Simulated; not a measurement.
# Li3Cu2O4, revPBE +U: a self-consistent calculation at fixed positions

Program: an electronic-structure code (development build), plane waves with its own PAW datasets. The cell is strained, with displaced atoms. It was generated, and needn't be a real material.

## Input

Lengths are in Å, energies in eV and positions fractional. Keys for the starting density, mixing and convergence are left out.

```yaml
crystal:
  lattice:
    - [-0.061482, 2.660935, -0.06204]
    - [4.829267, -1.440528, 0.06221]
    - [-1.462138, 1.504054, -6.347484]
  atoms:
    - { symbol: Li, position: [0.021053, 0.511121, 0.49229] }
    - { symbol: Li, position: [0.354085, 0.566613, 0.868814] }
    - { symbol: Li, position: [0.616631, 0.409069, 0.140531] }
    - { symbol: Cu, position: [0.139188, 0.014581, 0.728503], spin: 1.0 }
    - { symbol: Cu, position: [0.785404, 0.951844, 0.268017], spin: 1.0 }
    - { symbol: O, position: [0.543672, 0.760463, 0.652849] }
    - { symbol: O, position: [0.395333, 0.214879, 0.356793] }
    - { symbol: O, position: [0.22305, 0.682548, 0.158716] }
    - { symbol: O, position: [0.776134, 0.316458, 0.806371] }
kpoints:
  mp_grid: { grid: [7, 4, 3], shift: [0.5, 0.0, 0.0] }
magnetization:
  spin_polarized: true
scf:
  occupations: { method: methfessel_paxton, width: 0.0165 }
  lower_state_search: "off"
hamiltonian:
  pseudopotentials: { kind: paw }
  xc: revpbe
  hubbard:
    projectors: all-electron-ortho-atomic
    sites: [{ species: Cu, l: d, u_eff: 2.38 }]
basis:
  ecutwfc: 420
```

## Result

- Free energy: -16147.4128 eV per cell, -1794.1570 eV per atom (its zero depends on the PAW datasets)
- Energy extrapolated to zero smearing: -16147.4127 eV per cell
- Valence electrons: 71
- k-points at the start of the run: 43
- Spin: collinear
- Total spin moment of the cell: about 1.0 μB

Electrons near each atom are the smooth valence density's integral over a sphere (radii in Å: Li 1.40, Cu 1.40, O 0.95). The spheres may overlap, only waves up to 11 Å⁻¹ are summed, and the values aren't ionic charges. The spin moments are the program's own, from other spheres that don't overlap.

| Atom | Electrons | Spin moment, μB |
|---|---|---|
| Li 1 | 3.78 | 0.01 |
| Li 2 | 5.08 | 0.00 |
| Li 3 | 4.33 | 0.00 |
| Cu 4 | 19.77 | 0.32 |
| Cu 5 | 19.84 | 0.36 |
| O 6 | 5.78 | 0.06 |
| O 7 | 5.74 | 0.07 |
| O 8 | 5.76 | 0.07 |
| O 9 | 5.70 | 0.06 |

Long-wave Fourier components of the smooth valence density, as its integral over the cell times exp(-iG·r), in electrons:

| h k l | d, Å | Re | Im |
|---|---|---|---|
| 0 0 1 | 6.302 | -5.29 | 0.52 |
| 0 1 0 | 4.671 | 23.2 | 3.38 |
| 0 1 -1 | 4.238 | -12.1 | 0.64 |
| 0 1 1 | 3.403 | -1.98 | 0.33 |
| 0 0 2 | 3.151 | -35.2 | -1.46 |
| 0 1 -2 | 2.938 | -38.3 | -1.83 |
| 1 -1 1 | 2.581 | 9.23 | 1.89 |
| 1 0 0 | 2.491 | 5.12 | 0.95 |
| 1 -1 0 | 2.476 | 9.97 | 2.53 |
| 1 0 1 | 2.474 | 15.1 | 5.04 |
| 0 1 2 | 2.375 | -14.3 | -1.58 |
| 0 2 -1 | 2.371 | -6.28 | -1.57 |
| 0 2 0 | 2.335 | 14.5 | 3.85 |
| 1 -1 2 | 2.310 | -13.0 | -1.37 |

This state isn't known to be the ground state.
